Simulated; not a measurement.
# H4La2, r2SCAN with spin-orbit coupling: a self-consistent calculation at fixed positions

Program: an electronic-structure code (development build), plane waves with its own PAW datasets. The cell is strained, with displaced atoms. It was generated, and needn't be a real material.

## Input

Lengths are in Å, energies in eV and positions fractional. Keys for the starting density, mixing and convergence are left out.

```yaml
crystal:
  lattice:
    - [-2.835292, 5.691109, 2.831968]
    - [2.837401, -0.006371, 2.846819]
    - [2.819511, 2.831905, 0.011518]
  atoms:
    - { symbol: H, position: [0.129549, 0.360049, 0.244667] }
    - { symbol: H, position: [0.6299, 0.856152, 0.259117] }
    - { symbol: H, position: [0.369526, 0.132382, 0.747612] }
    - { symbol: H, position: [0.890798, 0.640211, 0.74922] }
    - { symbol: La, position: [0.001889, 0.029085, 0.986716] }
    - { symbol: La, position: [0.491884, 0.491923, 0.004059] }
kpoints:
  mp_grid: { grid: [3, 5, 6], shift: [0.5, 0.0, 0.0] }
magnetization:
  noncollinear: true
  spin_orbit: true
scf:
  occupations: { method: cold, width: 0.2805 }
hamiltonian:
  pseudopotentials: { kind: paw_fr }
  xc: r2scan
basis:
  ecutwfc: 500
```

## Result

- Free energy: -12569.4485 eV per cell, -2094.9081 eV per atom (its zero depends on the PAW datasets)
- Energy extrapolated to zero smearing: -12569.4466 eV per cell
- Valence electrons: 26
- k-points at the start of the run: 46
- Spin: spinor wavefunctions, with every site's spin moment under 0.01 μB

Electrons near each atom are the smooth valence density's integral over a sphere (radii in Å: H 0.66, La 1.40). The spheres may overlap, only waves up to 11 Å⁻¹ are summed, and the values aren't ionic charges.

| Atom | Electrons |
|---|---|
| H 1 | 0.69 |
| H 2 | 0.67 |
| H 3 | 0.68 |
| H 4 | 0.68 |
| La 5 | 8.15 |
| La 6 | 8.14 |

Long-wave Fourier components of the smooth valence density, as its integral over the cell times exp(-iG·r), in electrons:

| h k l | d, Å | Re | Im |
|---|---|---|---|
| 1 0 0 | 6.549 | 0.11 | -0.64 |
| 0 1 0 | 3.428 | -0.05 | -1.08 |
| 1 0 1 | 3.415 | 0.14 | 0.27 |
| 0 1 1 | 3.414 | -0.09 | -0.63 |
| 1 -1 0 | 3.286 | 9.33 | 0.75 |
| 1 1 1 | 3.276 | 8.75 | -0.15 |
| 2 0 0 | 3.275 | 9.03 | 0.33 |
| 0 0 1 | 3.258 | 8.92 | 0.26 |
| 2 0 1 | 2.840 | 4.29 | 0.70 |
| 1 1 0 | 2.837 | 4.21 | -0.30 |
| 1 -1 -1 | 2.828 | 4.24 | 0.56 |
| 2 -1 0 | 2.610 | -0.14 | 0.23 |
| 2 1 1 | 2.607 | -0.21 | -0.85 |
| 1 0 -1 | 2.588 | -0.01 | -0.61 |

This state isn't known to be the ground state.
